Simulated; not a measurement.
# Mg6Cu2F6, PBE +U: a self-consistent calculation at fixed positions

Program: an electronic-structure code (development build), plane waves with its own PAW datasets. The cell is a known structure type with other elements put in, at an estimated volume. It was generated, and needn't be a real material.

## Input

Lengths are in Å, energies in eV and positions fractional. Keys for the starting density, mixing and convergence are left out.

```yaml
crystal:
  lattice:
    - [4.23926626, 0.0, 0.0]
    - [0.0, 4.23926626, 0.0]
    - [0.0, 0.0, 8.47853253]
  atoms:
    - { symbol: Mg, position: [0.0, 0.5, 0.25] }
    - { symbol: Mg, position: [0.0, 0.5, 0.75] }
    - { symbol: Mg, position: [0.5, 0.0, 0.25] }
    - { symbol: Mg, position: [0.5, 0.0, 0.75] }
    - { symbol: Mg, position: [0.5, 0.5, 0.0] }
    - { symbol: Mg, position: [0.5, 0.5, 0.5] }
    - { symbol: Cu, position: [0.5, 0.5, 0.25] }
    - { symbol: Cu, position: [0.5, 0.5, 0.75] }
    - { symbol: F, position: [0.5, 0.0, 0.0] }
    - { symbol: F, position: [0.5, 0.0, 0.5] }
    - { symbol: F, position: [0.0, 0.5, 0.0] }
    - { symbol: F, position: [0.0, 0.5, 0.5] }
    - { symbol: F, position: [0.0, 0.0, 0.25] }
    - { symbol: F, position: [0.0, 0.0, 0.75] }
kpoints:
  mp_grid: { grid: [4, 4, 2], shift: [0.5, 0.5, 0.0] }
magnetization:
  spin_polarized: true
  magnetic_field: 61.7
scf:
  occupations: { method: fermi_dirac }
hamiltonian:
  pseudopotentials: { kind: paw }
  xc: pbe
  hubbard:
    projectors: all-electron-ortho-atomic
    sites: [{ species: Cu, l: d, u_eff: 3.17 }]
basis:
  ecutwfc: 420
```

## Result

- Free energy: -29640.7480 eV per cell, -2117.1963 eV per atom (its zero depends on the PAW datasets)
- Energy extrapolated to zero smearing: -29640.6868 eV per cell
- Valence electrons: 140
- k-points at the start of the run: 6
- Spin: collinear, with every site's spin moment under 0.01 μB

Electrons near each atom are the smooth valence density's integral over a sphere (radii in Å: Mg 1.40, Cu 1.40, F 0.96). The spheres may overlap, only waves up to 11 Å⁻¹ are summed, and the values aren't ionic charges.

| Atom | Electrons |
|---|---|
| Mg 1 | 9.89 |
| Mg 2 | 9.89 |
| Mg 3 | 9.89 |
| Mg 4 | 9.89 |
| Mg 5 | 9.88 |
| Mg 6 | 9.88 |
| Cu 7 | 19.54 |
| Cu 8 | 19.54 |
| F 9 | 6.72 |
| F 10 | 6.72 |
| F 11 | 6.72 |
| F 12 | 6.72 |
| F 13 | 6.73 |
| F 14 | 6.73 |

Long-wave Fourier components of the smooth valence density, as its integral over the cell times exp(-iG·r), in electrons:

| h k l | d, Å | Re | Im |
|---|---|---|---|
| 0 0 2 | 4.239 | -37.0 | 0.00 |
| 0 1 0 | 4.239 | -37.0 | 0.00 |
| 1 0 0 | 4.239 | -37.0 | 0.00 |
| 0 1 2 | 2.998 | 4.37 | 0.00 |
| 0 1 -2 | 2.998 | 4.37 | 0.00 |
| 1 0 2 | 2.998 | 4.37 | 0.00 |
| 1 0 -2 | 2.998 | 4.37 | 0.00 |
| 1 1 0 | 2.998 | 4.35 | 0.00 |
| 1 -1 0 | 2.998 | 4.35 | 0.00 |
| 1 1 2 | 2.447 | -16.4 | 0.00 |
| 1 1 -2 | 2.447 | -16.4 | 0.00 |
| 1 -1 2 | 2.447 | -16.4 | 0.00 |
| 1 -1 -2 | 2.447 | -16.4 | 0.00 |
| 0 0 4 | 2.120 | 85.0 | 0.00 |

This state isn't known to be the ground state.
